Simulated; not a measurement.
# Si8Pr4Ir4, PBE: a self-consistent calculation at fixed positions

Program: an electronic-structure code (development build), plane waves with its own PAW datasets. The cell is a known structure type with other elements put in, then strained and with its atoms displaced. It was generated, and needn't be a real material.

## Input

Lengths are in Å, energies in eV and positions fractional. Keys for the starting density, mixing and convergence are left out.

```yaml
crystal:
  lattice:
    - [-0.013915, -0.057458, 9.202068]
    - [4.334557, 0.003473, -0.00661]
    - [2.180774, 7.91471, -4.655723]
  atoms:
    - { symbol: Si, position: [0.599753, 0.355321, 0.182742] }
    - { symbol: Si, position: [0.396078, 0.657525, 0.809516] }
    - { symbol: Pr, position: [0.719514, 0.768669, 0.42683] }
    - { symbol: Pr, position: [0.303404, 0.189985, 0.561036] }
    - { symbol: Si, position: [0.647167, 0.203987, 0.606746] }
    - { symbol: Si, position: [0.070907, 0.775589, 0.426456] }
    - { symbol: Si, position: [0.348177, 0.810591, 0.389043] }
    - { symbol: Si, position: [0.944855, 0.189519, 0.557154] }
    - { symbol: Ir, position: [0.397568, 0.384725, 0.276447] }
    - { symbol: Ir, position: [0.093921, 0.666594, 0.715591] }
    - { symbol: Ir, position: [0.625415, 0.601481, 0.721703] }
    - { symbol: Ir, position: [0.910206, 0.368879, 0.30512] }
    - { symbol: Si, position: [0.080179, 0.47645, 0.153692] }
    - { symbol: Si, position: [0.95366, 0.58923, 0.839941] }
    - { symbol: Pr, position: [0.255792, 0.00548, 0.969056] }
    - { symbol: Pr, position: [0.718171, 0.044871, 0.004224] }
kpoints:
  mp_grid: { grid: [3, 4, 3], shift: [0.0, 0.0, 0.0] }
magnetization:
  spin_polarized: false
scf:
  occupations: { method: fermi_dirac }
  lower_state_search: "off"
hamiltonian:
  pseudopotentials: { kind: paw }
  xc: pbe
basis:
  ecutwfc: 420
```

## Result

- Free energy: -80574.2253 eV per cell, -5035.8891 eV per atom (its zero depends on the PAW datasets)
- Energy extrapolated to zero smearing: -80573.4714 eV per cell
- Valence electrons: 152
- k-points at the start of the run: 19
- Spin: not polarised

Electrons near each atom are the smooth valence density's integral over a sphere (radii in Å: Si 1.40, Pr 1.40, Ir 1.40). The spheres may overlap, only waves up to 11 Å⁻¹ are summed, and the values aren't ionic charges.

| Atom | Electrons |
|---|---|
| Si 1 | 3.48 |
| Si 2 | 3.41 |
| Pr 3 | 10.59 |
| Pr 4 | 10.67 |
| Si 5 | 3.51 |
| Si 6 | 3.53 |
| Si 7 | 3.40 |
| Si 8 | 3.93 |
| Ir 9 | 16.06 |
| Ir 10 | 16.43 |
| Ir 11 | 16.05 |
| Ir 12 | 16.29 |
| Si 13 | 3.21 |
| Si 14 | 3.72 |
| Pr 15 | 10.40 |
| Pr 16 | 10.37 |

Long-wave Fourier components of the smooth valence density, as its integral over the cell times exp(-iG·r), in electrons:

| h k l | d, Å | Re | Im |
|---|---|---|---|
| 1 0 -1 | 7.992 | -6.55 | -2.91 |
| 1 0 0 | 7.903 | -2.94 | 0.50 |
| 0 0 1 | 7.884 | -17.3 | 1.39 |
| 2 0 -1 | 4.601 | -46.5 | -2.38 |
| 1 0 -2 | 4.589 | 3.66 | -3.62 |
| 1 0 1 | 4.539 | 1.99 | -0.17 |
| 0 1 1 | 4.181 | -14.8 | 2.18 |
| 0 1 0 | 4.178 | -18.9 | -0.29 |
| 2 0 -2 | 3.996 | -13.4 | 2.56 |
| 2 0 0 | 3.952 | -9.37 | -2.09 |
| 0 0 2 | 3.942 | -19.8 | 5.86 |
| 1 -1 -1 | 3.926 | -23.3 | 2.71 |
| 1 1 0 | 3.917 | -7.84 | 0.23 |
| 1 -1 -2 | 3.524 | 6.15 | 4.46 |

This state isn't known to be the ground state.
